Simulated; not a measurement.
# Si8Li4Ca4, a composed functional: a self-consistent calculation at fixed positions

Program: an electronic-structure code (development build), plane waves with its own PAW datasets. The cell is a known structure type with other elements put in, at an estimated volume, with no exact symmetry. It was generated, and needn't be a real material.

## Input

Lengths are in Å, energies in eV and positions fractional. Keys for the starting density, mixing and convergence are left out.

```yaml
crystal:
  lattice:
    - [7.86658772, -0.04362548, 0.00224812]
    - [-0.02077423, 3.71104625, -0.00933567]
    - [0.00301109, -0.02626223, 10.58698372]
  atoms:
    - { symbol: Si, position: [0.225757, 0.240614, 0.432781] }
    - { symbol: Si, position: [0.271698, 0.747379, 0.931625] }
    - { symbol: Si, position: [0.728281, 0.242408, 0.063382] }
    - { symbol: Si, position: [0.770254, 0.739518, 0.562426] }
    - { symbol: Li, position: [0.994349, 0.259017, 0.616345] }
    - { symbol: Li, position: [0.512961, 0.744591, 0.110542] }
    - { symbol: Li, position: [0.492814, 0.240344, 0.884779] }
    - { symbol: Li, position: [0.007527, 0.757456, 0.388705] }
    - { symbol: Si, position: [0.662438, 0.243517, 0.669611] }
    - { symbol: Si, position: [0.835055, 0.725033, 0.170662] }
    - { symbol: Si, position: [0.164092, 0.262828, 0.828571] }
    - { symbol: Si, position: [0.333324, 0.748989, 0.326834] }
    - { symbol: Ca, position: [0.133592, 0.247459, 0.133444] }
    - { symbol: Ca, position: [0.366841, 0.744005, 0.643182] }
    - { symbol: Ca, position: [0.624969, 0.25542, 0.362626] }
    - { symbol: Ca, position: [0.859981, 0.748278, 0.864175] }
kpoints:
  mp_grid: { grid: [3, 5, 2], shift: [0.0, 0.5, 0.5] }
magnetization:
  spin_polarized: false
scf:
  occupations: { method: fermi_dirac }
  lower_state_search: "off"
hamiltonian:
  pseudopotentials: { kind: paw }
  xc:
    exchange: { pbe: { weight: 1.0, kappa: 0.59, mu: 0.1195 } }
    correlation: { pbe: { weight: 1.0, beta: 0.0488 } }
basis:
  ecutwfc: 420
```

## Result

- Free energy: -12939.5038 eV per cell, -808.7190 eV per atom (its zero depends on the PAW datasets)
- Energy extrapolated to zero smearing: -12939.4144 eV per cell
- Valence electrons: 84
- k-points at the start of the run: 15
- Spin: not polarised

Electrons near each atom are the smooth valence density's integral over a sphere (radii in Å: Si 1.40, Li 1.40, Ca 1.40). The spheres may overlap, only waves up to 11 Å⁻¹ are summed, and the values aren't ionic charges.

| Atom | Electrons |
|---|---|
| Si 1 | 3.43 |
| Si 2 | 3.47 |
| Si 3 | 3.45 |
| Si 4 | 3.42 |
| Li 5 | 2.88 |
| Li 6 | 2.90 |
| Li 7 | 2.91 |
| Li 8 | 2.90 |
| Si 9 | 3.43 |
| Si 10 | 3.43 |
| Si 11 | 3.46 |
| Si 12 | 3.44 |
| Ca 13 | 8.49 |
| Ca 14 | 8.50 |
| Ca 15 | 8.50 |
| Ca 16 | 8.49 |

Long-wave Fourier components of the smooth valence density, as its integral over the cell times exp(-iG·r), in electrons:

| h k l | d, Å | Re | Im |
|---|---|---|---|
| 0 0 1 | 10.587 | 0.52 | 0.42 |
| 1 0 0 | 7.866 | -0.62 | -0.04 |
| 1 0 1 | 6.316 | 8.33 | 0.05 |
| 1 0 -1 | 6.312 | 8.38 | 0.28 |
| 0 0 2 | 5.293 | -2.04 | 0.23 |
| 1 0 2 | 4.393 | -7.02 | 0.06 |
| 1 0 -2 | 4.391 | 8.50 | 1.08 |
| 2 0 0 | 3.933 | -5.12 | -0.48 |
| 0 1 0 | 3.711 | -0.73 | -0.02 |
| 2 0 1 | 3.688 | -16.7 | -0.63 |
| 2 0 -1 | 3.686 | 14.9 | 0.87 |
| 0 0 3 | 3.529 | 0.71 | -0.99 |
| 0 1 -1 | 3.507 | 10.8 | 0.20 |
| 0 1 1 | 3.497 | -10.3 | 0.00 |

This state isn't known to be the ground state.
